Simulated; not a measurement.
# Sr2RuBe4, r2SCAN: a self-consistent calculation at fixed positions

Program: an electronic-structure code (development build), plane waves with its own PAW datasets. The cell is a known structure type with other elements put in, at an estimated volume. It was generated, and needn't be a real material.

## Input

Lengths are in Å, energies in eV and positions fractional. Keys for the starting density, mixing and convergence are left out.

```yaml
crystal:
  lattice:
    - [0.0, 3.87461554, 0.0]
    - [3.87461554, 0.0, 0.0]
    - [1.93730777, 1.93730777, -6.35693169]
  atoms:
    - { symbol: Sr, position: [0.3538, 0.3538, 0.2924] }
    - { symbol: Sr, position: [0.6462, 0.6462, 0.7076] }
    - { symbol: Ru, position: [0.0, 0.0, 0.0] }
    - { symbol: Be, position: [0.5, 0.0, 0.0] }
    - { symbol: Be, position: [0.0, 0.5, 0.0] }
    - { symbol: Be, position: [0.163, 0.163, 0.674] }
    - { symbol: Be, position: [0.837, 0.837, 0.326] }
kpoints:
  mp_grid: { grid: [5, 5, 3], shift: [0.0, 0.0, 0.5] }
magnetization:
  spin_polarized: false
scf:
  occupations: { method: fermi_dirac }
  lower_state_search: "off"
hamiltonian:
  pseudopotentials: { kind: paw }
  xc: r2scan
basis:
  ecutwfc: 500
```

## Result

- Free energy: -13365.9511 eV per cell, -1909.4216 eV per atom (its zero depends on the PAW datasets)
- Energy extrapolated to zero smearing: -13365.8871 eV per cell
- Valence electrons: 44
- k-points at the start of the run: 24
- Spin: not polarised

Electrons near each atom are the smooth valence density's integral over a sphere (radii in Å: Sr 1.40, Ru 1.40, Be 1.31). The spheres may overlap, only waves up to 11 Å⁻¹ are summed, and the values aren't ionic charges.

| Atom | Electrons |
|---|---|
| Sr 1 | 8.43 |
| Sr 2 | 8.43 |
| Ru 3 | 16.27 |
| Be 4 | 3.32 |
| Be 5 | 3.32 |
| Be 6 | 2.20 |
| Be 7 | 2.20 |

Long-wave Fourier components of the smooth valence density, as its integral over the cell times exp(-iG·r), in electrons:

| h k l | d, Å | Re | Im |
|---|---|---|---|
| 0 0 1 | 6.357 | 11.7 | 0.00 |
| 0 1 0 | 3.706 | 5.35 | 0.00 |
| 0 1 1 | 3.706 | 5.36 | 0.00 |
| 1 0 0 | 3.706 | 5.35 | 0.00 |
| 1 0 1 | 3.706 | 5.36 | 0.00 |
| 0 0 2 | 3.179 | 2.30 | 0.00 |
| 0 1 -1 | 2.860 | 16.5 | 0.00 |
| 1 0 -1 | 2.860 | 16.5 | 0.00 |
| 0 1 2 | 2.860 | 16.5 | 0.00 |
| 1 0 2 | 2.860 | 16.5 | 0.00 |
| 1 1 1 | 2.740 | 17.1 | 0.00 |
| 1 -1 0 | 2.740 | 17.1 | 0.00 |
| 1 1 0 | 2.516 | 5.23 | 0.00 |
| 1 1 2 | 2.516 | 5.23 | 0.00 |

This state isn't known to be the ground state.
